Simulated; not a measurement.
# Y2TiO4, r2SCAN: a self-consistent calculation at fixed positions

Program: an electronic-structure code (development build), plane waves with its own PAW datasets. The cell is a known structure type with other elements put in, at an estimated volume. It was generated, and needn't be a real material.

## Input

Lengths are in Å, energies in eV and positions fractional. Keys for the starting density, mixing and convergence are left out.

```yaml
crystal:
  lattice:
    - [0.0, 3.74397837, 0.0]
    - [3.74397837, 0.0, 0.0]
    - [1.87198918, 1.87198918, -6.14260018]
  atoms:
    - { symbol: "Y", position: [0.3538, 0.3538, 0.2924] }
    - { symbol: "Y", position: [0.6462, 0.6462, 0.7076] }
    - { symbol: Ti, position: [0.0, 0.0, 0.0] }
    - { symbol: O, position: [0.5, 0.0, 0.0] }
    - { symbol: O, position: [0.0, 0.5, 0.0] }
    - { symbol: O, position: [0.163, 0.163, 0.674] }
    - { symbol: O, position: [0.837, 0.837, 0.326] }
kpoints:
  mp_grid: { grid: [5, 5, 3], shift: [0.0, 0.0, 0.0] }
magnetization:
  spin_polarized: true
scf:
  occupations: { method: tetrahedron }
hamiltonian:
  pseudopotentials: { kind: paw }
  xc: r2scan
basis:
  ecutwfc: 500
```

## Result

- Free energy: -12509.6321 eV per cell, -1787.0903 eV per atom (its zero depends on the PAW datasets)
- Valence electrons: 58
- k-points at the start of the run: 24
- Spin: collinear
- Total spin moment of the cell: about 1.2 μB

Electrons near each atom are the smooth valence density's integral over a sphere (radii in Å: Y 1.40, Ti 1.40, O 0.95). The spheres may overlap, only waves up to 11 Å⁻¹ are summed, and the values aren't ionic charges. The spin moments are the program's own, from other spheres that don't overlap.

| Atom | Electrons | Spin moment, μB |
|---|---|---|
| Y 1 | 8.81 | 0.06 |
| Y 2 | 8.81 | 0.06 |
| Ti 3 | 12.79 | 0.49 |
| O 4 | 5.88 | -0.01 |
| O 5 | 5.88 | -0.01 |
| O 6 | 5.70 | 0.01 |
| O 7 | 5.70 | 0.01 |

Long-wave Fourier components of the smooth valence density, as its integral over the cell times exp(-iG·r), in electrons:

| h k l | d, Å | Re | Im |
|---|---|---|---|
| 0 0 1 | 6.143 | 11.8 | 0.00 |
| 0 1 0 | 3.581 | 5.87 | 0.00 |
| 0 1 1 | 3.581 | 5.87 | 0.00 |
| 1 0 0 | 3.581 | 5.87 | 0.00 |
| 1 0 1 | 3.581 | 5.87 | 0.00 |
| 0 0 2 | 3.071 | 2.10 | 0.00 |
| 0 1 2 | 2.763 | 7.11 | 0.00 |
| 0 1 -1 | 2.763 | 7.11 | 0.00 |
| 1 0 2 | 2.763 | 7.11 | 0.00 |
| 1 0 -1 | 2.763 | 7.11 | 0.00 |
| 1 1 1 | 2.647 | 15.5 | 0.00 |
| 1 -1 0 | 2.647 | 15.5 | 0.00 |
| 1 1 0 | 2.431 | -7.30 | 0.00 |
| 1 1 2 | 2.431 | -7.30 | 0.00 |

This state isn't known to be the ground state.
